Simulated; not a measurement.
# SnSe4Ga2Zn, a composed functional: a self-consistent calculation at fixed positions

Program: an electronic-structure code (development build), plane waves with its own PAW datasets. The cell is a known structure type with other elements put in, then strained and with its atoms displaced. It was generated, and needn't be a real material.

## Input

Lengths are in Å, energies in eV and positions fractional. Keys for the starting density, mixing and convergence are left out.

```yaml
crystal:
  lattice:
    - [-0.022944, 5.878399, 0.069418]
    - [5.923837, -0.022944, -0.061598]
    - [3.011835, 2.858545, -5.807313]
  atoms:
    - { symbol: Sn, position: [0.502743, 0.503593, 0.006949] }
    - { symbol: Se, position: [0.633554, 0.631288, 0.256891] }
    - { symbol: Se, position: [0.369539, 0.894459, 0.741007] }
    - { symbol: Se, position: [0.115932, 0.109768, 0.257662] }
    - { symbol: Se, position: [0.885271, 0.366077, 0.736061] }
    - { symbol: Ga, position: [0.746312, 0.252163, 0.499803] }
    - { symbol: Ga, position: [0.252159, 0.754888, 0.501175] }
    - { symbol: Zn, position: [0.987015, 0.99656, 0.007321] }
kpoints:
  mp_grid: { grid: [4, 4, 3], shift: [0.5, 0.5, 0.5] }
magnetization:
  spin_polarized: false
scf:
  occupations: { method: fermi_dirac }
  lower_state_search: "off"
hamiltonian:
  pseudopotentials: { kind: paw }
  xc: { exchange: slater, correlation: pbe }
basis:
  ecutwfc: 420
```

## Result

- Free energy: -37761.5245 eV per cell, -4720.1906 eV per atom (its zero depends on the PAW datasets)
- Energy extrapolated to zero smearing: -37761.4616 eV per cell
- Valence electrons: 116
- k-points at the start of the run: 24
- Spin: not polarised

Electrons near each atom are the smooth valence density's integral over a sphere (radii in Å: Sn 1.40, Se 1.40, Ga 1.40, Zn 1.40). The spheres may overlap, only waves up to 11 Å⁻¹ are summed, and the values aren't ionic charges.

| Atom | Electrons |
|---|---|
| Sn 1 | 12.33 |
| Se 2 | 15.12 |
| Se 3 | 15.07 |
| Se 4 | 15.07 |
| Se 5 | 15.05 |
| Ga 6 | 12.08 |
| Ga 7 | 12.04 |
| Zn 8 | 11.27 |

Long-wave Fourier components of the smooth valence density, as its integral over the cell times exp(-iG·r), in electrons:

| h k l | d, Å | Re | Im |
|---|---|---|---|
| 0 0 1 | 5.809 | -4.00 | -0.97 |
| 0 1 1 | 5.322 | 2.05 | 1.31 |
| 1 0 0 | 5.295 | 0.70 | 1.15 |
| 0 1 0 | 5.233 | 2.28 | 0.02 |
| 1 0 1 | 5.195 | 1.25 | 0.68 |
| 1 -1 0 | 4.187 | -0.81 | -1.06 |
| 1 1 1 | 4.156 | -0.90 | 1.16 |
| 1 -1 -1 | 3.449 | 38.1 | 48.7 |
| 1 1 0 | 3.384 | 36.4 | -46.2 |
| 1 1 2 | 3.377 | 36.0 | 44.7 |
| 1 -1 1 | 3.347 | 37.1 | -45.8 |
| 0 1 2 | 3.273 | -2.83 | 1.09 |
| 1 0 -1 | 3.269 | -1.90 | 0.85 |
| 0 1 -1 | 3.211 | -2.52 | 0.39 |

This state isn't known to be the ground state.
